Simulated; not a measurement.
# VBr3, B3LYP: a self-consistent calculation at fixed positions

Program: an electronic-structure code (development build), plane waves with its own PAW datasets. The system is an isolated atom, molecule or cluster in a periodic box.

## Input

Lengths are in Å, energies in eV and positions fractional. Keys for the starting density, mixing and convergence are left out.

```yaml
crystal:
  lattice:
    - [10.6312, 0.0, 0.0]
    - [0.0, 10.869753, 0.0]
    - [0.0, 0.0, 8.529742]
  atoms:
    - { symbol: V, position: [0.548589285, 0.518410613, 0.413921989], spin: 2 }
    - { symbol: Br, position: [0.332102479, 0.484754598, 0.478597183] }
    - { symbol: Br, position: [0.667897521, 0.324813998, 0.47737262] }
    - { symbol: Br, position: [0.644381745, 0.675186002, 0.586078011] }
kpoints:
  mp_grid: { grid: [1, 1, 1], shift: [0, 0, 0] }
magnetization:
  spin_polarized: true
scf:
  occupations: { method: fermi_dirac }
hamiltonian:
  pseudopotentials: { kind: paw }
  xc: b3lyp
basis:
  ecutwfc: 420
```

## Result

- Free energy: -11302.4068 eV per cell, -2825.6017 eV per atom (its zero depends on the PAW datasets)
- Energy extrapolated to zero smearing: -11302.4068 eV per cell
- Valence electrons: 34
- k-points at the start of the run: 1
- Spin: collinear
- Total spin moment of the cell: about 2.0 μB

Electrons near each atom are the smooth valence density's integral over a sphere (radii in Å: V 1.40, Br 1.40). The spheres may overlap, only waves up to 11 Å⁻¹ are summed, and the values aren't ionic charges. The spin moments are the program's own, from other spheres that don't overlap.

| Atom | Electrons | Spin moment, μB |
|---|---|---|
| V 1 | 11.70 | 1.84 |
| Br 2 | 6.04 | -0.05 |
| Br 3 | 6.01 | -0.04 |
| Br 4 | 6.02 | -0.04 |

Long-wave Fourier components of the smooth valence density, as its integral over the cell times exp(-iG·r), in electrons:

| h k l | d, Å | Re | Im |
|---|---|---|---|
| 0 1 0 | 10.870 | -24.6 | 0.70 |
| 1 0 0 | 10.631 | -22.1 | 8.85 |
| 0 0 1 | 8.530 | -28.3 | -4.42 |
| 1 1 0 | 7.600 | 16.7 | -4.37 |
| 1 -1 0 | 7.600 | 17.5 | -1.17 |
| 0 1 1 | 6.710 | 17.6 | 5.53 |
| 0 1 -1 | 6.710 | 23.5 | -5.32 |
| 1 0 1 | 6.653 | 17.6 | -2.64 |
| 1 0 -1 | 6.653 | 18.9 | -11.3 |
| 1 1 1 | 5.675 | -13.1 | -4.34 |
| 1 1 -1 | 5.675 | -15.4 | 10.2 |
| 1 -1 1 | 5.675 | -15.6 | -1.54 |
| 1 -1 -1 | 5.675 | -12.4 | 3.59 |
| 0 2 0 | 5.435 | 9.32 | -1.35 |

This state isn't known to be the ground state.
